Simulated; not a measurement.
# Ca4B6Ag2, r2SCAN: a self-consistent calculation at fixed positions

Program: an electronic-structure code (development build), plane waves with its own PAW datasets. The cell is a known structure type with other elements put in, then strained and with its atoms displaced. It was generated, and needn't be a real material.

## Input

Lengths are in Å, energies in eV and positions fractional. Keys for the starting density, mixing and convergence are left out.

```yaml
crystal:
  lattice:
    - [-3.891807, 6.770326, 0.087073]
    - [3.863418, 0.03591, 3.989699]
    - [3.825662, 6.732109, 0.096081]
  atoms:
    - { symbol: Ca, position: [0.261823, 0.495217, 0.74376] }
    - { symbol: Ca, position: [0.741768, 0.517709, 0.255443] }
    - { symbol: Ca, position: [0.260017, 0.508042, 0.249884] }
    - { symbol: Ca, position: [0.757732, 0.474102, 0.746551] }
    - { symbol: B, position: [0.840171, 0.02706, 0.32371] }
    - { symbol: B, position: [0.158615, 0.969923, 0.67833] }
    - { symbol: B, position: [0.669422, 0.997643, 0.15858] }
    - { symbol: B, position: [0.318962, 0.01142, 0.829013] }
    - { symbol: B, position: [0.176385, 0.007673, 0.152895] }
    - { symbol: B, position: [0.835942, 0.006389, 0.83458] }
    - { symbol: Ag, position: [0.656191, 0.970507, 0.680778] }
    - { symbol: Ag, position: [0.331731, 0.013538, 0.325133] }
kpoints:
  mp_grid: { grid: [4, 5, 4], shift: [0.0, 0.0, 0.5] }
magnetization:
  spin_polarized: false
scf:
  occupations: { method: fermi_dirac, width: 0.0727 }
  lower_state_search: "off"
hamiltonian:
  pseudopotentials: { kind: paw }
  xc: r2scan
basis:
  ecutwfc: 500
```

## Result

- Free energy: -23429.2865 eV per cell, -1952.4405 eV per atom (its zero depends on the PAW datasets)
- Energy extrapolated to zero smearing: -23429.2366 eV per cell
- Valence electrons: 96
- k-points at the start of the run: 40
- Spin: not polarised

Electrons near each atom are the smooth valence density's integral over a sphere (radii in Å: Ca 1.40, B 1.15, Ag 1.40). The spheres may overlap, only waves up to 11 Å⁻¹ are summed, and the values aren't ionic charges.

| Atom | Electrons |
|---|---|
| Ca 1 | 8.44 |
| Ca 2 | 8.43 |
| Ca 3 | 8.46 |
| Ca 4 | 8.47 |
| B 5 | 2.38 |
| B 6 | 2.43 |
| B 7 | 2.41 |
| B 8 | 2.41 |
| B 9 | 2.42 |
| B 10 | 2.43 |
| Ag 11 | 18.37 |
| Ag 12 | 18.42 |

Long-wave Fourier components of the smooth valence density, as its integral over the cell times exp(-iG·r), in electrons:

| h k l | d, Å | Re | Im |
|---|---|---|---|
| 1 0 1 | 6.749 | -15.6 | 0.47 |
| 1 0 0 | 5.170 | -15.6 | -0.80 |
| 0 1 1 | 5.155 | -12.4 | -0.51 |
| 1 -1 0 | 5.112 | -10.5 | 0.26 |
| 0 0 1 | 5.076 | -12.1 | 0.49 |
| 0 1 0 | 3.984 | 13.9 | 1.02 |
| 1 -1 -1 | 3.859 | 25.6 | 1.97 |
| 2 0 1 | 3.537 | 23.8 | 1.35 |
| 1 1 2 | 3.516 | 23.9 | 1.66 |
| 2 -1 1 | 3.475 | 27.1 | -0.45 |
| 1 1 1 | 3.473 | -10.5 | 0.15 |
| 1 0 2 | 3.448 | 24.4 | 0.29 |
| 1 -1 1 | 3.390 | -15.3 | -0.98 |
| 2 0 2 | 3.374 | 8.44 | -1.97 |

This state isn't known to be the ground state.
